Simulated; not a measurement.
# In3Tm3Pt3, r2SCAN: a self-consistent calculation at fixed positions

Program: an electronic-structure code (development build), plane waves with its own PAW datasets. The cell is a known structure type with other elements put in, at an estimated volume. It was generated, and needn't be a real material.

## Input

Lengths are in Å, energies in eV and positions fractional. Keys for the starting density, mixing and convergence are left out.

```yaml
crystal:
  lattice:
    - [3.777456, 6.542743, 0.0]
    - [-3.777456, 6.542743, 0.0]
    - [0.0, 0.0, 3.837258]
  atoms:
    - { symbol: In, position: [0.245, 0.755, 0.0] }
    - { symbol: In, position: [0.755, 0.0, 0.0] }
    - { symbol: In, position: [0.0, 0.245, 0.0] }
    - { symbol: Tm, position: [0.585, 0.415, 0.5] }
    - { symbol: Tm, position: [0.415, 0.0, 0.5] }
    - { symbol: Tm, position: [0.0, 0.585, 0.5] }
    - { symbol: Pt, position: [0.3333, 0.3334, 0.0] }
    - { symbol: Pt, position: [0.6667, 0.6666, 0.0] }
    - { symbol: Pt, position: [0.0, 0.0, 0.5] }
kpoints:
  mp_grid: { grid: [3, 3, 5], shift: [0.0, 0.0, 0.5] }
magnetization:
  spin_polarized: false
scf:
  occupations: { method: fermi_dirac }
  lower_state_search: standard
hamiltonian:
  pseudopotentials: { kind: paw }
  xc: r2scan
basis:
  ecutwfc: 500
```

## Result

- Free energy: -93220.9890 eV per cell, -10357.8877 eV per atom (its zero depends on the PAW datasets)
- Energy extrapolated to zero smearing: -93220.5090 eV per cell
- Valence electrons: 162
- k-points at the start of the run: 23 (the crystal's symmetry wasn't imposed)
- Spin: not polarised

Electrons near each atom are the smooth valence density's integral over a sphere (radii in Å: In 1.40, Tm 1.40, Pt 1.40). The spheres may overlap, only waves up to 11 Å⁻¹ are summed, and the values aren't ionic charges.

| Atom | Electrons |
|---|---|
| In 1 | 11.66 |
| In 2 | 11.66 |
| In 3 | 11.66 |
| Tm 4 | 20.88 |
| Tm 5 | 20.88 |
| Tm 6 | 20.88 |
| Pt 7 | 17.06 |
| Pt 8 | 17.06 |
| Pt 9 | 17.32 |

Long-wave Fourier components of the smooth valence density, as its integral over the cell times exp(-iG·r), in electrons:

| h k l | d, Å | Re | Im |
|---|---|---|---|
| 0 1 0 | 6.543 | -2.97 | 0.00 |
| 1 0 0 | 6.543 | -2.96 | 0.00 |
| 1 1 0 | 6.543 | -2.96 | 0.00 |
| 0 0 1 | 3.837 | -12.8 | 0.00 |
| 1 -1 0 | 3.777 | 8.78 | -16.1 |
| 1 2 0 | 3.777 | 8.78 | -16.1 |
| 2 1 0 | 3.777 | 8.78 | 16.1 |
| 0 1 1 | 3.310 | -3.15 | 0.00 |
| 0 1 -1 | 3.310 | -3.15 | 0.00 |
| 1 0 1 | 3.310 | -3.14 | 0.00 |
| 1 0 -1 | 3.310 | -3.14 | 0.00 |
| 1 1 1 | 3.310 | -3.14 | 0.00 |
| 1 1 -1 | 3.310 | -3.14 | 0.00 |
| 0 2 0 | 3.271 | 24.4 | 0.00 |

This state isn't known to be the ground state.
